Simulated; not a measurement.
# Bi2Cd2Cl2S4, PBE: a self-consistent calculation at fixed positions

Program: an electronic-structure code (development build), plane waves with its own PAW datasets. The cell is a known structure type with other elements put in, at an estimated volume. It was generated, and needn't be a real material.

## Input

Lengths are in Å, energies in eV and positions fractional. Keys for the starting density, mixing and convergence are left out.

```yaml
crystal:
  lattice:
    - [0.0, 4.027487, 0.0]
    - [6.513546, -2.013743, 0.0]
    - [0.179661, 0.0, -9.619319]
  atoms:
    - { symbol: Bi, position: [0.28313, 0.56626, 0.30409] }
    - { symbol: Bi, position: [0.71687, 0.43374, 0.69591] }
    - { symbol: Cd, position: [0.0, 0.0, 0.5] }
    - { symbol: Cd, position: [0.0, 0.0, 0.0] }
    - { symbol: Cl, position: [0.63792, 0.27584, 0.0724] }
    - { symbol: Cl, position: [0.36208, 0.72416, 0.9276] }
    - { symbol: S, position: [0.9196, 0.8392, 0.2559] }
    - { symbol: S, position: [0.0804, 0.1608, 0.7441] }
    - { symbol: S, position: [0.3567, 0.7134, 0.5534] }
    - { symbol: S, position: [0.6433, 0.2866, 0.4466] }
kpoints:
  mp_grid: { grid: [5, 3, 2], shift: [0.5, 0.5, 0.0] }
magnetization:
  spin_polarized: false
scf:
  occupations: { method: fermi_dirac }
  lower_state_search: "off"
hamiltonian:
  pseudopotentials: { kind: paw }
  xc: pbe
basis:
  ecutwfc: 420
```

## Result

- Free energy: -47075.6275 eV per cell, -4707.5628 eV per atom (its zero depends on the PAW datasets)
- Energy extrapolated to zero smearing: -47075.6275 eV per cell
- Valence electrons: 108
- k-points at the start of the run: 16
- Spin: not polarised

Electrons near each atom are the smooth valence density's integral over a sphere (radii in Å: Bi 1.40, Cd 1.40, Cl 1.28, S 1.32). The spheres may overlap, only waves up to 11 Å⁻¹ are summed, and the values aren't ionic charges.

| Atom | Electrons |
|---|---|
| Bi 1 | 12.63 |
| Bi 2 | 12.63 |
| Cd 3 | 18.65 |
| Cd 4 | 18.51 |
| Cl 5 | 6.16 |
| Cl 6 | 6.16 |
| S 7 | 5.30 |
| S 8 | 5.30 |
| S 9 | 5.28 |
| S 10 | 5.28 |

Long-wave Fourier components of the smooth valence density, as its integral over the cell times exp(-iG·r), in electrons:

| h k l | d, Å | Re | Im |
|---|---|---|---|
| 0 0 1 | 9.619 | -8.28 | 0.00 |
| 0 1 0 | 6.512 | 14.1 | 0.00 |
| 0 1 1 | 5.440 | 16.3 | 0.00 |
| 0 1 -1 | 5.347 | -1.60 | 0.00 |
| 0 0 2 | 4.810 | 21.0 | 0.00 |
| 0 1 2 | 3.904 | 30.3 | 0.00 |
| 1 0 0 | 3.848 | 22.5 | 0.00 |
| 1 -1 0 | 3.848 | 22.5 | 0.00 |
| 0 1 -2 | 3.835 | 46.6 | 0.00 |
| 1 0 1 | 3.579 | -9.08 | 0.00 |
| 1 -1 -1 | 3.579 | -9.08 | 0.00 |
| 1 0 -1 | 3.566 | 8.88 | 0.00 |
| 1 -1 1 | 3.566 | 8.88 | 0.00 |
| 0 2 0 | 3.256 | 24.2 | 0.00 |

This state isn't known to be the ground state.
